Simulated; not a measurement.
# F6PtNi, revPBE with spin-orbit coupling: a self-consistent calculation at fixed positions

Program: an electronic-structure code (development build), plane waves with its own PAW datasets. The cell is a known structure type with other elements put in, then strained and with its atoms displaced. It was generated, and needn't be a real material.

## Input

Lengths are in Å, energies in eV and positions fractional. Keys for the starting density, mixing and convergence are left out.

```yaml
crystal:
  lattice:
    - [4.880598, -0.01683, 0.025085]
    - [-2.454874, 4.349558, 0.008663]
    - [0.033094, -2.871274, 4.70784]
  atoms:
    - { symbol: F, position: [0.238015, 0.878438, 0.751263] }
    - { symbol: F, position: [0.88545, 0.112374, 0.758892] }
    - { symbol: F, position: [0.647444, 0.513818, 0.751114] }
    - { symbol: F, position: [0.759135, 0.119006, 0.247513] }
    - { symbol: F, position: [0.13185, 0.905884, 0.241619] }
    - { symbol: F, position: [0.350665, 0.486417, 0.236347] }
    - { symbol: Pt, position: [0.979582, 0.988247, 0.999543] }
    - { symbol: Ni, position: [0.496804, 0.001316, 0.501806], spin: 2, spin_axis: [0.006, -0.52068, 0.85373] }
kpoints:
  mp_grid: { grid: [5, 5, 4], shift: [0.0, 0.0, 0.5] }
magnetization:
  noncollinear: true
  spin_orbit: true
scf:
  occupations: { method: fermi_dirac }
hamiltonian:
  pseudopotentials: { kind: paw_fr }
  xc: revpbe
basis:
  ecutwfc: 420
```

## Result

- Free energy: -23264.4589 eV per cell, -2908.0574 eV per atom (its zero depends on the PAW datasets)
- Energy extrapolated to zero smearing: -23264.4572 eV per cell
- Valence electrons: 78
- k-points at the start of the run: 100
- Spin: spinor wavefunctions
- Total spin moment of the cell: about (-0.8, -1.8, 0.2) μB

Electrons near each atom are the smooth valence density's integral over a sphere (radii in Å: F 0.96, Pt 1.40, Ni 1.38). The spheres may overlap, only waves up to 11 Å⁻¹ are summed, and the values aren't ionic charges. The spin moments are the program's own, under a smooth weight round each atom that overlaps its neighbours', so an atom can show some of a neighbour's spin and they needn't add up to the total.

| Atom | Electrons | Spin moment (x, y, z), μB |
|---|---|---|
| F 1 | 6.76 | -0.04, -0.10, 0.01 |
| F 2 | 6.80 | -0.04, -0.09, 0.01 |
| F 3 | 6.80 | -0.04, -0.09, 0.01 |
| F 4 | 6.83 | -0.04, -0.09, 0.01 |
| F 5 | 6.83 | -0.04, -0.08, 0.01 |
| F 6 | 6.74 | -0.04, -0.09, 0.01 |
| Pt 7 | 18.32 | -0.05, -0.06, 0.01 |
| Ni 8 | 17.57 | -0.58, -1.50, 0.15 |

Long-wave Fourier components of the smooth valence density, as its integral over the cell times exp(-iG·r), in electrons:

| h k l | d, Å | Re | Im |
|---|---|---|---|
| 0 0 1 | 4.722 | -0.08 | 0.24 |
| 0 1 -1 | 4.139 | 0.26 | 1.25 |
| 1 -1 0 | 4.081 | 0.24 | 0.34 |
| 1 0 0 | 4.079 | 0.26 | 0.81 |
| 0 1 0 | 3.717 | 33.1 | 0.34 |
| 1 -1 1 | 3.661 | 33.3 | 1.38 |
| 1 0 -1 | 3.617 | 32.5 | 1.14 |
| 1 0 1 | 2.737 | 17.4 | 1.50 |
| 0 1 -2 | 2.731 | 16.5 | 0.51 |
| 1 -1 -1 | 2.720 | 17.2 | 1.32 |
| 1 -2 1 | 2.497 | 6.35 | -0.69 |
| 1 1 -1 | 2.482 | 7.95 | 2.02 |
| 2 -1 0 | 2.440 | 9.07 | 2.37 |
| 0 1 1 | 2.383 | -5.08 | 0.38 |

This state isn't known to be the ground state.
